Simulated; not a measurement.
# Y2Se6Ag2Ba, a composed functional: a self-consistent calculation at fixed positions

Program: an electronic-structure code (development build), plane waves with its own PAW datasets. The cell is a crystal's, with a point defect. It was generated, and needn't be a real material.

## Input

Lengths are in Å, energies in eV and positions fractional. Keys for the starting density, mixing and convergence are left out.

```yaml
crystal:
  lattice:
    - [4.177729, -0.005685, 0.013837]
    - [2.098273, -6.969648, 0.014784]
    - [-0.034719, 0.011925, -10.502795]
  atoms:
    - { symbol: "Y", position: [0.973799, 0.011787, 0.990828] }
    - { symbol: "Y", position: [0.959323, 0.000914, 0.506356] }
    - { symbol: Se, position: [0.579244, 0.717327, 0.943321] }
    - { symbol: Se, position: [0.413804, 0.258171, 0.469014] }
    - { symbol: Se, position: [0.348724, 0.287347, 0.054145] }
    - { symbol: Se, position: [0.662941, 0.715183, 0.51694] }
    - { symbol: Ag, position: [0.4859, 0.924169, 0.741746] }
    - { symbol: Ag, position: [0.506201, 0.023322, 0.255683] }
    - { symbol: Se, position: [0.108093, 0.840807, 0.26806] }
    - { symbol: Se, position: [0.944426, 0.156384, 0.748936] }
    - { symbol: Ba, position: [0.253094, 0.49994, 0.738554] }
kpoints:
  mp_grid: { grid: [5, 3, 2], shift: [0.0, 0.0, 0.5] }
magnetization:
  spin_polarized: false
scf:
  occupations: { method: gaussian, width: 0.0208 }
  lower_state_search: "off"
hamiltonian:
  pseudopotentials: { kind: paw }
  xc: { exchange: { rpw86: 0.9, rpbe: 0.1 }, correlation: lda }
total_charge: 2
basis:
  ecutwfc: 420
```

## Result

- Free energy: -62548.2884 eV per cell, -5686.2080 eV per atom (its zero depends on the PAW datasets)
- Energy extrapolated to zero smearing: -62548.2868 eV per cell
- Valence electrons: 164
- k-points at the start of the run: 15
- Spin: not polarised

Electrons near each atom are the smooth valence density's integral over a sphere (radii in Å: Y 1.40, Se 1.40, Ag 1.40, Ba 1.40). The spheres may overlap, only waves up to 11 Å⁻¹ are summed, and the values aren't ionic charges.

| Atom | Electrons |
|---|---|
| Y 1 | 8.74 |
| Y 2 | 8.97 |
| Se 3 | 14.96 |
| Se 4 | 14.97 |
| Se 5 | 14.81 |
| Se 6 | 14.91 |
| Ag 7 | 18.16 |
| Ag 8 | 18.08 |
| Se 9 | 15.00 |
| Se 10 | 15.23 |
| Ba 11 | 7.34 |

Long-wave Fourier components of the smooth valence density, as its integral over the cell times exp(-iG·r), in electrons:

| h k l | d, Å | Re | Im |
|---|---|---|---|
| 0 0 1 | 10.503 | -5.59 | 8.78 |
| 0 1 0 | 6.967 | 48.7 | 4.56 |
| 0 1 -1 | 5.812 | -3.84 | 5.57 |
| 0 1 1 | 5.800 | -4.02 | -9.53 |
| 0 0 2 | 5.251 | -2.49 | 4.44 |
| 0 1 -2 | 4.198 | -20.2 | -7.56 |
| 0 1 2 | 4.189 | -40.7 | -2.14 |
| 1 1 0 | 4.005 | -18.5 | -1.54 |
| 1 0 0 | 3.999 | -30.6 | -6.50 |
| 1 1 -1 | 3.751 | -23.5 | -8.69 |
| 1 0 -1 | 3.744 | 13.1 | -10.1 |
| 1 1 1 | 3.733 | 30.3 | -3.33 |
| 1 0 1 | 3.730 | -13.1 | -4.99 |
| 0 0 3 | 3.501 | -0.74 | -5.62 |

This state isn't known to be the ground state.
